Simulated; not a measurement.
# Cu6S4K2, revPBE: a self-consistent calculation at fixed positions

Program: an electronic-structure code (development build), plane waves with its own PAW datasets. The cell is strained, with displaced atoms. It was generated, and needn't be a real material.

## Input

Lengths are in Å, energies in eV and positions fractional. Keys for the starting density, mixing and convergence are left out.

```yaml
crystal:
  lattice:
    - [-0.006659, 3.958144, -0.043467]
    - [7.313748, -1.991537, -0.089992]
    - [3.342449, 0.077148, -7.514915]
  atoms:
    - { symbol: Cu, position: [0.045409, 0.120777, 0.576164] }
    - { symbol: Cu, position: [0.926578, 0.877267, 0.408863] }
    - { symbol: S, position: [0.176733, 0.363002, 0.316504] }
    - { symbol: S, position: [0.785046, 0.616185, 0.681154] }
    - { symbol: Cu, position: [0.694786, 0.393261, 0.570705] }
    - { symbol: Cu, position: [0.314111, 0.613168, 0.423997] }
    - { symbol: K, position: [0.13275, 0.268734, 0.959925] }
    - { symbol: K, position: [0.858971, 0.708175, 0.047927] }
    - { symbol: Cu, position: [0.600869, 0.200605, 0.357655] }
    - { symbol: Cu, position: [0.393923, 0.815669, 0.628871] }
    - { symbol: S, position: [0.520608, 0.043163, 0.781342] }
    - { symbol: S, position: [0.514949, 0.947749, 0.231991] }
kpoints:
  mp_grid: { grid: [5, 3, 3], shift: [0.0, 0.0, 0.0] }
magnetization:
  spin_polarized: false
scf:
  occupations: { method: fermi_dirac, width: 0.0644 }
  lower_state_search: "off"
hamiltonian:
  pseudopotentials: { kind: paw }
  xc: revpbe
basis:
  ecutwfc: 420
```

## Result

- Free energy: -46477.9601 eV per cell, -3873.1633 eV per atom (its zero depends on the PAW datasets)
- Energy extrapolated to zero smearing: -46477.9597 eV per cell
- Valence electrons: 156
- k-points at the start of the run: 23
- Spin: not polarised

Electrons near each atom are the smooth valence density's integral over a sphere (radii in Å: Cu 1.40, S 1.32, K 1.40). The spheres may overlap, only waves up to 11 Å⁻¹ are summed, and the values aren't ionic charges.

| Atom | Electrons |
|---|---|
| Cu 1 | 18.77 |
| Cu 2 | 18.82 |
| S 3 | 5.60 |
| S 4 | 5.50 |
| Cu 5 | 18.68 |
| Cu 6 | 18.65 |
| K 7 | 7.87 |
| K 8 | 7.86 |
| Cu 9 | 18.79 |
| Cu 10 | 18.60 |
| S 11 | 5.36 |
| S 12 | 5.46 |

Long-wave Fourier components of the smooth valence density, as the integral over the cell of the density times exp(-iG·r), in electrons:

| h k l | d, Å | Re | Im |
|---|---|---|---|
| 0 0 1 | 7.462 | -74.8 | -3.47 |
| 0 1 0 | 6.634 | 10.7 | -0.32 |
| 0 1 1 | 6.496 | -6.31 | -0.62 |
| 0 1 -1 | 4.164 | -2.45 | -0.85 |
| 0 1 2 | 4.062 | -5.01 | 0.84 |
| 1 -1 0 | 3.805 | -3.79 | 1.49 |
| 1 0 0 | 3.780 | -4.46 | 3.83 |
| 0 0 2 | 3.731 | 29.1 | 1.78 |
| 0 2 1 | 3.654 | -5.09 | 0.89 |
| 1 0 1 | 3.581 | 10.4 | -1.47 |
| 1 -1 -1 | 3.535 | 6.17 | -0.03 |
| 0 2 0 | 3.317 | -20.7 | 0.92 |
| 1 -1 1 | 3.261 | 4.99 | -3.34 |
| 0 2 2 | 3.248 | 5.80 | -4.87 |

This state isn't known to be the ground state.
